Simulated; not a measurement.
# Y2Ta2O8, r2SCAN: a self-consistent calculation at fixed positions

Program: an electronic-structure code (development build), plane waves with its own PAW datasets. The cell is a slab in vacuum. It was generated, and needn't be a real material.

## Input

Lengths are in Å, energies in eV and positions fractional. Keys for the starting density, mixing and convergence are left out.

```yaml
crystal:
  lattice:
    - [5.025394, 0.0, 0.0]
    - [-0.456994, -5.104632, 0.0]
    - [0.0, 0.0, 21.63068852]
  atoms:
    - { symbol: "Y", position: [0.246642, 0.021569, 0.52958244] }
    - { symbol: "Y", position: [0.740917, 0.996357, 0.39296022] }
    - { symbol: Ta, position: [0.258975, 0.50252, 0.42177946] }
    - { symbol: Ta, position: [0.746742, 0.511654, 0.51077835] }
    - { symbol: O, position: [0.483075, 0.253292, 0.45139897] }
    - { symbol: O, position: [0.024723, 0.733272, 0.45415523] }
    - { symbol: O, position: [0.492461, 0.761447, 0.47144083] }
    - { symbol: O, position: [0.968801, 0.275839, 0.47240212] }
    - { symbol: O, position: [0.083538, 0.264541, 0.60703979] }
    - { symbol: O, position: [0.424612, 0.756032, 0.6019204] }
    - { symbol: O, position: [0.903561, 0.742729, 0.57134872] }
    - { symbol: O, position: [0.561772, 0.302967, 0.56537803] }
kpoints:
  mp_grid: { grid: [4, 4, 1], shift: [0.0, 0.0, 0.0] }
magnetization:
  spin_polarized: false
scf:
  occupations: { method: fermi_dirac }
  lower_state_search: "off"
hamiltonian:
  pseudopotentials: { kind: paw }
  xc: r2scan
efield:
  axis: 3
  dipole_correction: true
  amplitude: 0.294
basis:
  ecutwfc: 500
```

## Result

- Free energy: -32155.8307 eV per cell, -2679.6526 eV per atom (its zero depends on the PAW datasets)
- Energy extrapolated to zero smearing: -32155.6584 eV per cell
- Valence electrons: 96
- k-points at the start of the run: 10
- Spin: not polarised

Electrons near each atom are the smooth valence density's integral over a sphere (radii in Å: Y 1.40, Ta 1.40, O 0.95). The spheres may overlap, only waves up to 11 Å⁻¹ are summed, and the values aren't ionic charges.

| Atom | Electrons |
|---|---|
| Y 1 | 9.09 |
| Y 2 | 8.70 |
| Ta 3 | 11.74 |
| Ta 4 | 12.26 |
| O 5 | 5.88 |
| O 6 | 5.89 |
| O 7 | 5.84 |
| O 8 | 5.88 |
| O 9 | 5.23 |
| O 10 | 5.23 |
| O 11 | 5.61 |
| O 12 | 5.75 |

Long-wave Fourier components of the smooth valence density, as the integral over the cell of the density times exp(-iG·r), in electrons:

| h k l | d, Å | Re | Im |
|---|---|---|---|
| 0 0 1 | 21.631 | -86.4 | -3.08 |
| 0 0 2 | 10.815 | 61.7 | 4.88 |
| 0 0 3 | 7.210 | -31.5 | -5.42 |
| 0 0 4 | 5.408 | 5.85 | 5.73 |
| 0 1 0 | 5.105 | -7.36 | 0.32 |
| 1 0 0 | 5.005 | -1.89 | -0.94 |
| 0 1 1 | 4.968 | 7.65 | -0.32 |
| 0 1 -1 | 4.968 | 7.39 | -0.25 |
| 1 0 1 | 4.877 | 3.30 | 1.26 |
| 1 0 -1 | 4.877 | 0.20 | -0.08 |
| 0 1 2 | 4.616 | -7.82 | -0.68 |
| 0 1 -2 | 4.616 | -7.58 | 0.97 |
| 1 0 2 | 4.543 | -2.72 | -0.51 |
| 1 0 -2 | 4.543 | 0.01 | 1.30 |

This state isn't known to be the ground state.
